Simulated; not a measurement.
# Y3Co3Tl3, a composed functional: a self-consistent calculation at fixed positions

Program: an electronic-structure code (development build), plane waves with its own PAW datasets. The cell is a known structure type with other elements put in, then strained and with its atoms displaced. It was generated, and needn't be a real material.

## Input

Lengths are in Å, energies in eV and positions fractional. Keys for the starting density, mixing and convergence are left out.

```yaml
crystal:
  lattice:
    - [3.740758, 6.874744, -0.029542]
    - [-3.681106, 6.840303, -0.039598]
    - [0.00508, -0.020163, 3.892417]
  atoms:
    - { symbol: "Y", position: [0.589691, 0.419022, 0.51129] }
    - { symbol: "Y", position: [0.407942, 0.014792, 0.49175] }
    - { symbol: "Y", position: [0.989022, 0.600346, 0.497074] }
    - { symbol: Co, position: [0.004006, 0.996821, 0.52071] }
    - { symbol: Co, position: [0.332751, 0.324383, 0.037895] }
    - { symbol: Co, position: [0.66278, 0.678992, 0.990965] }
    - { symbol: Tl, position: [0.261342, 0.718284, 0.993266] }
    - { symbol: Tl, position: [0.741088, 0.996039, 0.989292] }
    - { symbol: Tl, position: [0.992755, 0.249693, 0.984773] }
kpoints:
  mp_grid: { grid: [3, 3, 5], shift: [0.5, 0.5, 0.0] }
magnetization:
  spin_polarized: false
scf:
  occupations: { method: fermi_dirac }
  lower_state_search: "off"
hamiltonian:
  pseudopotentials: { kind: paw }
  xc:
    exchange: { pbe: { weight: 1.0, kappa: 1.274, mu: 0.1317 } }
    correlation: lda
basis:
  ecutwfc: 420
```

## Result

- Free energy: -61065.6683 eV per cell, -6785.0743 eV per atom (its zero depends on the PAW datasets)
- Energy extrapolated to zero smearing: -61065.5228 eV per cell
- Valence electrons: 123
- k-points at the start of the run: 23
- Spin: not polarised

Electrons near each atom are the smooth valence density's integral over a sphere (radii in Å: Y 1.40, Co 1.39, Tl 1.40). The spheres may overlap, only waves up to 11 Å⁻¹ are summed, and the values aren't ionic charges.

| Atom | Electrons |
|---|---|
| Y 1 | 8.86 |
| Y 2 | 8.87 |
| Y 3 | 8.86 |
| Co 4 | 16.53 |
| Co 5 | 16.50 |
| Co 6 | 16.47 |
| Tl 7 | 11.45 |
| Tl 8 | 11.46 |
| Tl 9 | 11.45 |

Long-wave Fourier components of the smooth valence density, as its integral over the cell times exp(-iG·r), in electrons:

| h k l | d, Å | Re | Im |
|---|---|---|---|
| 1 1 0 | 6.857 | 2.55 | 1.38 |
| 1 0 0 | 6.552 | 3.23 | 0.41 |
| 0 1 0 | 6.503 | 4.63 | 0.61 |
| 2 1 0 | 3.908 | 26.9 | -5.58 |
| 0 0 1 | 3.892 | 19.8 | 1.09 |
| 1 2 0 | 3.877 | 20.0 | 4.76 |
| 1 -1 0 | 3.711 | 26.0 | 5.29 |
| 2 2 0 | 3.429 | 6.72 | -1.36 |
| 1 1 -1 | 3.400 | -19.4 | -3.59 |
| 1 1 1 | 3.370 | -12.6 | 4.84 |
| 0 1 -1 | 3.350 | -11.7 | -2.56 |
| 1 0 -1 | 3.350 | -12.0 | -2.93 |
| 1 0 1 | 3.343 | -19.9 | 3.88 |
| 0 1 1 | 3.329 | -17.6 | 2.89 |

This state isn't known to be the ground state.
